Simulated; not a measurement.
# Sb8C2, PBE: a self-consistent calculation at fixed positions

Program: an electronic-structure code (development build), plane waves with its own PAW datasets. The cell is a known structure type with other elements put in, at an estimated volume. It was generated, and needn't be a real material.

## Input

Lengths are in Å, energies in eV and positions fractional. Keys for the starting density, mixing and convergence are left out.

```yaml
crystal:
  lattice:
    - [0.0, 5.862238, 0.0]
    - [5.723146, -2.931119, 0.0]
    - [0.151848, 2.931119, -9.894631]
  atoms:
    - { symbol: Sb, position: [0.107, 0.816, 0.606] }
    - { symbol: Sb, position: [0.897, 0.684, 0.894] }
    - { symbol: Sb, position: [0.893, 0.184, 0.394] }
    - { symbol: Sb, position: [0.103, 0.316, 0.106] }
    - { symbol: C, position: [0.178, 0.25, 0.25] }
    - { symbol: C, position: [0.822, 0.75, 0.75] }
    - { symbol: Sb, position: [0.461, 0.498, 0.286] }
    - { symbol: Sb, position: [0.249, 0.002, 0.214] }
    - { symbol: Sb, position: [0.539, 0.502, 0.714] }
    - { symbol: Sb, position: [0.751, 0.998, 0.786] }
kpoints:
  mp_grid: { grid: [4, 3, 2], shift: [0.5, 0.0, 0.5] }
magnetization:
  spin_polarized: false
scf:
  occupations: { method: cold, width: 0.0134 }
  lower_state_search: "off"
hamiltonian:
  pseudopotentials: { kind: paw }
  xc: pbe
basis:
  ecutwfc: 420
```

## Result

- Free energy: -52355.1009 eV per cell, -5235.5101 eV per atom (its zero depends on the PAW datasets)
- Energy extrapolated to zero smearing: -52355.1005 eV per cell
- Valence electrons: 128
- k-points at the start of the run: 12
- Spin: not polarised

Electrons near each atom are the smooth valence density's integral over a sphere (radii in Å: Sb 1.40, C 1.06). The spheres may overlap, only waves up to 11 Å⁻¹ are summed, and the values aren't ionic charges.

| Atom | Electrons |
|---|---|
| Sb 1 | 13.47 |
| Sb 2 | 13.47 |
| Sb 3 | 13.47 |
| Sb 4 | 13.47 |
| C 5 | 5.15 |
| C 6 | 5.15 |
| Sb 7 | 13.49 |
| Sb 8 | 13.49 |
| Sb 9 | 13.49 |
| Sb 10 | 13.49 |

Long-wave Fourier components of the smooth valence density, as its integral over the cell times exp(-iG·r), in electrons:

| h k l | d, Å | Re | Im |
|---|---|---|---|
| 1 0 1 | 5.054 | -29.3 | 0.00 |
| 1 -1 0 | 5.054 | 29.3 | 0.00 |
| 1 0 0 | 5.037 | 17.7 | 0.00 |
| 1 -1 1 | 5.037 | 17.7 | 0.00 |
| 0 1 1 | 4.987 | -38.7 | 0.00 |
| 0 0 2 | 4.947 | -38.3 | 0.00 |
| 0 1 -1 | 4.921 | 29.7 | 0.00 |
| 1 0 2 | 4.106 | -8.82 | 0.00 |
| 1 -1 -1 | 4.106 | -8.82 | 0.00 |
| 1 0 -1 | 4.078 | 36.5 | 0.00 |
| 1 -1 2 | 4.078 | -36.5 | 0.00 |
| 1 -1 -2 | 3.164 | -11.5 | 0.00 |
| 1 0 3 | 3.164 | 11.5 | 0.00 |
| 1 1 1 | 3.163 | -56.0 | 0.00 |

This state isn't known to be the ground state.
